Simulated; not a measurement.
# Pt3Co3GaNi3N, r2SCAN: a self-consistent calculation at fixed positions

Program: an electronic-structure code (development build), plane waves with its own PAW datasets. The cell is a stack of two films. It was generated, and needn't be a real material.

## Input

Lengths are in Å, energies in eV and positions fractional. Keys for the starting density, mixing and convergence are left out.

```yaml
crystal:
  lattice:
    - [3.7435, 0.007781, 0.051127]
    - [0.007655, 3.517463, 0.017788]
    - [0.137209, 0.048519, 10.206617]
  atoms:
    - { symbol: Pt, position: [0.352135, 0.842439, 0.095162], spin: 0.0 }
    - { symbol: Pt, position: [0.836981, 0.853823, 0.302376], spin: 0.0 }
    - { symbol: Pt, position: [0.314705, 0.88244, 0.464697], spin: 0.0 }
    - { symbol: Co, position: [0.847876, 0.335104, 0.104862], spin: 3.0 }
    - { symbol: Co, position: [0.316915, 0.389668, 0.287432], spin: 3.0 }
    - { symbol: Co, position: [0.813018, 0.376249, 0.474001], spin: 3.0 }
    - { symbol: Ga, position: [0.995079, 0.141027, 0.84875], spin: 0.0 }
    - { symbol: Ni, position: [0.49581, 0.11671, 0.675937], spin: 2.0 }
    - { symbol: Ni, position: [0.568901, 0.691414, 0.849076], spin: 2.0 }
    - { symbol: Ni, position: [0.022365, 0.675372, 0.686524], spin: 2.0 }
    - { symbol: "N", position: [0.517155, 0.65571, 0.650591], spin: 0.0 }
kpoints:
  mp_grid: { grid: [5, 5, 2], shift: [0.5, 0.0, 0.0] }
magnetization:
  spin_polarized: true
scf:
  occupations: { method: fermi_dirac }
hamiltonian:
  pseudopotentials: { kind: paw }
  xc: r2scan
basis:
  ecutwfc: 500
```

## Result

- Free energy: -74713.8314 eV per cell, -6792.1665 eV per atom (its zero depends on the PAW datasets)
- Energy extrapolated to zero smearing: -74713.7041 eV per cell
- Valence electrons: 177
- k-points at the start of the run: 26
- Spin: collinear
- Total spin moment of the cell: about 7.1 μB

Electrons near each atom are the smooth valence density's integral over a sphere (radii in Å: Pt 1.40, Co 1.39, Ga 1.40, Ni 1.38, N 1.02). The spheres may overlap, only waves up to 11 Å⁻¹ are summed, and the values aren't ionic charges. The spin moments are the program's own, from other spheres that don't overlap.

| Atom | Electrons | Spin moment, μB |
|---|---|---|
| Pt 1 | 17.15 | 0.30 |
| Pt 2 | 17.49 | 0.40 |
| Pt 3 | 17.57 | 0.28 |
| Co 4 | 16.58 | 2.13 |
| Co 5 | 17.01 | 2.05 |
| Co 6 | 16.93 | 2.03 |
| Ga 7 | 12.32 | -0.01 |
| Ni 8 | 19.10 | 0.07 |
| Ni 9 | 17.95 | 0.04 |
| Ni 10 | 18.51 | 0.09 |
| N 11 | 5.29 | 0.02 |

Long-wave Fourier components of the smooth valence density, as its integral over the cell times exp(-iG·r), in electrons:

| h k l | d, Å | Re | Im |
|---|---|---|---|
| 0 0 1 | 10.203 | -15.1 | 1.57 |
| 0 0 2 | 5.102 | -19.3 | -3.92 |
| 1 0 0 | 3.743 | -5.77 | 4.77 |
| 1 0 1 | 3.545 | -4.79 | -3.24 |
| 0 1 0 | 3.517 | -0.23 | 11.1 |
| 1 0 -1 | 3.483 | 4.53 | 9.72 |
| 0 0 3 | 3.401 | -2.50 | -20.7 |
| 0 1 1 | 3.335 | -10.5 | 6.48 |
| 0 1 -1 | 3.315 | 11.0 | -5.21 |
| 1 0 2 | 3.057 | -4.43 | 4.83 |
| 1 0 -2 | 2.979 | 6.15 | 2.65 |
| 0 1 2 | 2.909 | -4.15 | -6.82 |
| 0 1 -2 | 2.883 | 6.53 | -6.03 |
| 1 1 0 | 2.568 | 0.95 | -20.0 |

This state isn't known to be the ground state.
